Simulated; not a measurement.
# ThH2, r2SCAN: a self-consistent calculation at fixed positions

Program: an electronic-structure code (development build), plane waves with its own PAW datasets. The cell is disordered. It was generated, and needn't be a real material.

## Input

Lengths are in Å, energies in eV and positions fractional. Keys for the starting density, mixing and convergence are left out.

```yaml
crystal:
  lattice:
    - [3.470428, -0.118493, -0.650354]
    - [-0.251736, 3.173578, 0.156787]
    - [-0.232979, -0.041963, 4.134006]
  atoms:
    - { symbol: Th, position: [0.841164, 0.549707, 0.773016] }
    - { symbol: H, position: [0.325221, 0.955776, 0.494271] }
    - { symbol: H, position: [0.419962, 0.85109, 0.226424] }
kpoints:
  mp_grid: { grid: [5, 6, 5], shift: [0.5, 0.5, 0.0] }
magnetization:
  spin_polarized: false
scf:
  occupations: { method: fermi_dirac, width: 0.0158 }
  lower_state_search: "off"
hamiltonian:
  pseudopotentials: { kind: paw }
  xc: r2scan
basis:
  ecutwfc: 500
```

## Result

- Free energy: -13275.5069 eV per cell, -4425.1690 eV per atom (its zero depends on the PAW datasets)
- Energy extrapolated to zero smearing: -13275.5061 eV per cell
- Valence electrons: 14
- k-points at the start of the run: 75
- Spin: not polarised

Electrons near each atom are the smooth valence density's integral over a sphere (radii in Å: Th 1.40, H 0.66). The spheres may overlap, only waves up to 11 Å⁻¹ are summed, and the values aren't ionic charges.

| Atom | Electrons |
|---|---|
| Th 1 | 8.60 |
| H 2 | 0.62 |
| H 3 | 0.59 |

Long-wave Fourier components of the smooth valence density, as its integral over the cell times exp(-iG·r), in electrons:

| h k l | d, Å | Re | Im |
|---|---|---|---|
| 0 0 1 | 4.021 | 0.18 | 5.31 |
| 1 0 0 | 3.409 | 1.55 | 2.98 |
| 0 1 0 | 3.164 | -2.71 | 2.08 |
| 1 0 -1 | 2.967 | 3.88 | -1.59 |
| 0 1 1 | 2.505 | -1.10 | -2.50 |
| 0 1 -1 | 2.468 | -0.58 | 2.52 |
| 1 -1 0 | 2.462 | -1.45 | -2.23 |
| 1 0 1 | 2.342 | -1.64 | 2.26 |
| 1 -1 -1 | 2.294 | -1.73 | 0.18 |
| 1 1 0 | 2.198 | -1.31 | -1.94 |
| 1 1 -1 | 2.055 | -0.35 | 1.09 |
| 0 0 2 | 2.010 | -1.10 | 0.16 |
| 1 -1 1 | 1.948 | 1.16 | 0.26 |
| 1 0 -2 | 1.943 | -0.03 | -1.22 |

This state isn't known to be the ground state.
